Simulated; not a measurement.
# AgMg2Er, a composed functional: a self-consistent calculation at fixed positions

Program: an electronic-structure code (development build), plane waves with its own PAW datasets. The cell is a known structure type with other elements put in, then strained and with its atoms displaced. It was generated, and needn't be a real material.

## Input

Lengths are in Å, energies in eV and positions fractional. Keys for the starting density, mixing and convergence are left out.

```yaml
crystal:
  lattice:
    - [-0.002069, 3.465138, 3.469407]
    - [3.475451, -0.004076, 3.471414]
    - [3.485339, 3.477034, -0.013964]
  atoms:
    - { symbol: Ag, position: [0.982647, 0.026901, 0.978522] }
    - { symbol: Mg, position: [0.245286, 0.262658, 0.211491] }
    - { symbol: Mg, position: [0.716938, 0.728081, 0.749194] }
    - { symbol: Er, position: [0.481592, 0.486303, 0.496871] }
kpoints:
  mp_grid: { grid: [5, 5, 5], shift: [0.0, 0.0, 0.5] }
magnetization:
  spin_polarized: false
scf:
  occupations: { method: cold, width: 0.017 }
hamiltonian:
  pseudopotentials: { kind: paw }
  xc: { exchange: r2scan, correlation: pbesol }
basis:
  ecutwfc: 500
```

## Result

- Free energy: -23576.5978 eV per cell, -5894.1494 eV per atom (its zero depends on the PAW datasets)
- Energy extrapolated to zero smearing: -23576.5982 eV per cell
- Valence electrons: 61
- k-points at the start of the run: 63
- Spin: not polarised

Electrons near each atom are the smooth valence density's integral over a sphere (radii in Å: Ag 1.40, Mg 1.40, Er 1.40). The spheres may overlap, only waves up to 11 Å⁻¹ are summed, and the values aren't ionic charges.

| Atom | Electrons |
|---|---|
| Ag 1 | 18.08 |
| Mg 2 | 9.02 |
| Mg 3 | 9.02 |
| Er 4 | 20.04 |

Long-wave Fourier components of the smooth valence density, as its integral over the cell times exp(-iG·r), in electrons:

| h k l | d, Å | Re | Im |
|---|---|---|---|
| 0 0 1 | 4.029 | -0.17 | 1.93 |
| 0 1 0 | 4.014 | -3.81 | -4.05 |
| 1 0 0 | 4.011 | -3.31 | -0.49 |
| 1 1 1 | 4.008 | -0.32 | -2.26 |
| 0 1 1 | 3.481 | 14.7 | -1.12 |
| 1 1 0 | 3.477 | 14.7 | 0.14 |
| 1 0 1 | 3.473 | 14.5 | 1.87 |
| 1 0 -1 | 2.465 | 35.7 | 0.87 |
| 0 1 -1 | 2.463 | 35.1 | -3.52 |
| 1 1 2 | 2.462 | 34.4 | 10.1 |
| 1 2 1 | 2.456 | 34.5 | 6.53 |
| 1 -1 0 | 2.456 | 35.5 | 4.42 |
| 2 1 1 | 2.452 | 33.9 | 10.9 |
| 0 1 2 | 2.103 | -3.51 | -0.90 |

This state isn't known to be the ground state.
